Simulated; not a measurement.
# N3Ge4Li4, PBE with spin-orbit coupling: a self-consistent calculation at fixed positions

Program: an electronic-structure code (development build), plane waves with its own PAW datasets. The cell is a known structure type with other elements put in, then strained and with its atoms displaced. It was generated, and needn't be a real material.

## Input

Lengths are in Å, energies in eV and positions fractional. Keys for the starting density, mixing and convergence are left out.

```yaml
crystal:
  lattice:
    - [0.018477, 6.063761, 0.016975]
    - [3.937063, 0.011999, -0.012738]
    - [1.998926, 3.019571, -6.52988]
  atoms:
    - { symbol: "N", position: [0.024196, 0.975927, 0.995693] }
    - { symbol: "N", position: [0.41026, 0.859487, 0.246813] }
    - { symbol: "N", position: [0.615337, 0.140571, 0.750705] }
    - { symbol: Ge, position: [0.671091, 0.484291, 0.025925] }
    - { symbol: Ge, position: [0.337088, 0.501925, 0.994392] }
    - { symbol: Ge, position: [0.183257, 0.206001, 0.578243] }
    - { symbol: Ge, position: [0.787932, 0.785573, 0.407489] }
    - { symbol: Li, position: [0.653347, 0.321619, 0.344784] }
    - { symbol: Li, position: [0.010812, 0.33915, 0.323669] }
    - { symbol: Li, position: [0.389219, 0.691136, 0.663156] }
    - { symbol: Li, position: [0.972713, 0.689006, 0.662931] }
kpoints:
  mp_grid: { grid: [3, 5, 3], shift: [0.5, 0.5, 0.0] }
magnetization:
  noncollinear: true
  spin_orbit: true
scf:
  occupations: { method: fermi_dirac }
hamiltonian:
  pseudopotentials: { kind: paw_fr }
  xc: pbe
basis:
  ecutwfc: 420
```

## Result

- Free energy: -19136.9235 eV per cell, -1739.7203 eV per atom (its zero depends on the PAW datasets)
- Energy extrapolated to zero smearing: -19136.8202 eV per cell
- Valence electrons: 83
- k-points at the start of the run: 23
- Spin: spinor wavefunctions, with every site's spin moment under 0.01 μB

Electrons near each atom are the smooth valence density's integral over a sphere (radii in Å: N 1.02, Ge 1.40, Li 1.40). The spheres may overlap, only waves up to 11 Å⁻¹ are summed, and the values aren't ionic charges.

| Atom | Electrons |
|---|---|
| N 1 | 4.27 |
| N 2 | 4.30 |
| N 3 | 4.29 |
| Ge 4 | 12.86 |
| Ge 5 | 12.85 |
| Ge 6 | 12.68 |
| Ge 7 | 12.81 |
| Li 8 | 3.41 |
| Li 9 | 3.21 |
| Li 10 | 3.09 |
| Li 11 | 3.16 |

Long-wave Fourier components of the smooth valence density, as its integral over the cell times exp(-iG·r), in electrons:

| h k l | d, Å | Re | Im |
|---|---|---|---|
| 0 0 1 | 6.532 | 2.80 | -2.52 |
| 1 0 0 | 5.512 | -5.40 | 1.67 |
| 1 0 1 | 5.488 | -4.03 | 0.33 |
| 0 1 1 | 3.776 | -10.2 | 1.89 |
| 0 1 0 | 3.763 | -10.9 | 0.02 |
| 1 0 -1 | 3.546 | -22.6 | -2.18 |
| 1 0 2 | 3.528 | -14.2 | -2.19 |
| 1 1 1 | 3.311 | 22.9 | 3.63 |
| 1 -1 0 | 3.293 | 22.6 | 0.09 |
| 0 0 2 | 3.266 | 22.0 | -1.60 |
| 2 0 1 | 3.032 | 11.9 | 4.23 |
| 1 1 2 | 2.956 | -4.72 | -3.33 |
| 1 1 0 | 2.951 | -0.92 | -2.23 |
| 1 -1 -1 | 2.950 | -2.48 | -1.78 |

This state isn't known to be the ground state.
